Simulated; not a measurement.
# O3TiLa, a composed functional: a self-consistent calculation at fixed positions

Program: an electronic-structure code (development build), plane waves with its own PAW datasets. The cell is strained, with displaced atoms. It was generated, and needn't be a real material.

## Input

Lengths are in Å, energies in eV and positions fractional. Keys for the starting density, mixing and convergence are left out.

```yaml
crystal:
  lattice:
    - [3.866411, 0.001798, -0.006414]
    - [0.001798, 3.867942, 0.003365]
    - [-0.006414, 0.003365, 3.873947]
  atoms:
    - { symbol: O, position: [0.501146, 0.494287, 0.994902] }
    - { symbol: O, position: [0.011941, 0.506139, 0.497921] }
    - { symbol: O, position: [0.505488, 0.027829, 0.499503] }
    - { symbol: Ti, position: [0.537165, 0.525841, 0.484724], spin: 1.0 }
    - { symbol: La, position: [0.003956, 0.005921, 0.993635] }
kpoints:
  mp_grid: { grid: [3, 3, 3], shift: [0, 0, 0] }
magnetization:
  spin_polarized: true
scf:
  occupations: { method: fermi_dirac }
hamiltonian:
  pseudopotentials: { kind: paw }
  xc:
    exchange: pbe
    correlation: pbe
    exx: { coeff: 0.118, omega: 0.217 }
basis:
  ecutwfc: 420
```

## Result

The hybrid ran on the mesh above. Its free energy and density were then corrected to a 5×5×5 mesh, by adding the change that a PBE run showed between the two meshes.

- Free energy: -10461.6809 eV per cell, -2092.3362 eV per atom (its zero depends on the PAW datasets)
- Valence electrons: 41
- k-points at the start of the run: 14
- Spin: collinear, with every site's spin moment under 0.01 μB

Electrons near each atom are the smooth valence density's integral over a sphere (radii in Å: O 0.95, Ti 1.40, La 1.40). The spheres may overlap, only waves up to 11 Å⁻¹ are summed, and the values aren't ionic charges.

| Atom | Electrons |
|---|---|
| O 1 | 5.79 |
| O 2 | 5.80 |
| O 3 | 5.79 |
| Ti 4 | 12.46 |
| La 5 | 8.16 |

Long-wave Fourier components of the smooth valence density, as the integral over the cell of the density times exp(-iG·r), in electrons:

| h k l | d, Å | Re | Im |
|---|---|---|---|
| 0 0 1 | 3.874 | -7.98 | -0.52 |
| 0 1 0 | 3.868 | -7.97 | 0.30 |
| 1 0 0 | 3.866 | -7.81 | 1.69 |
| 1 0 -1 | 2.741 | 5.53 | -2.04 |
| 0 1 1 | 2.740 | 5.94 | -0.11 |
| 1 1 0 | 2.736 | 5.45 | -1.32 |
| 0 1 -1 | 2.735 | 5.69 | -1.47 |
| 1 -1 0 | 2.733 | 5.89 | -1.07 |
| 1 0 1 | 2.732 | 5.80 | -0.85 |
| 1 -1 -1 | 2.237 | 7.17 | 0.92 |
| 1 1 -1 | 2.236 | 7.69 | 1.21 |
| 1 1 1 | 2.233 | 7.28 | 0.73 |
| 1 -1 1 | 2.230 | 7.07 | 0.36 |
| 0 0 2 | 1.937 | 14.5 | 1.25 |

This state isn't known to be the ground state. A hybrid can settle in a wrong state on a partly filled d or f shell, so these values are doubtful.
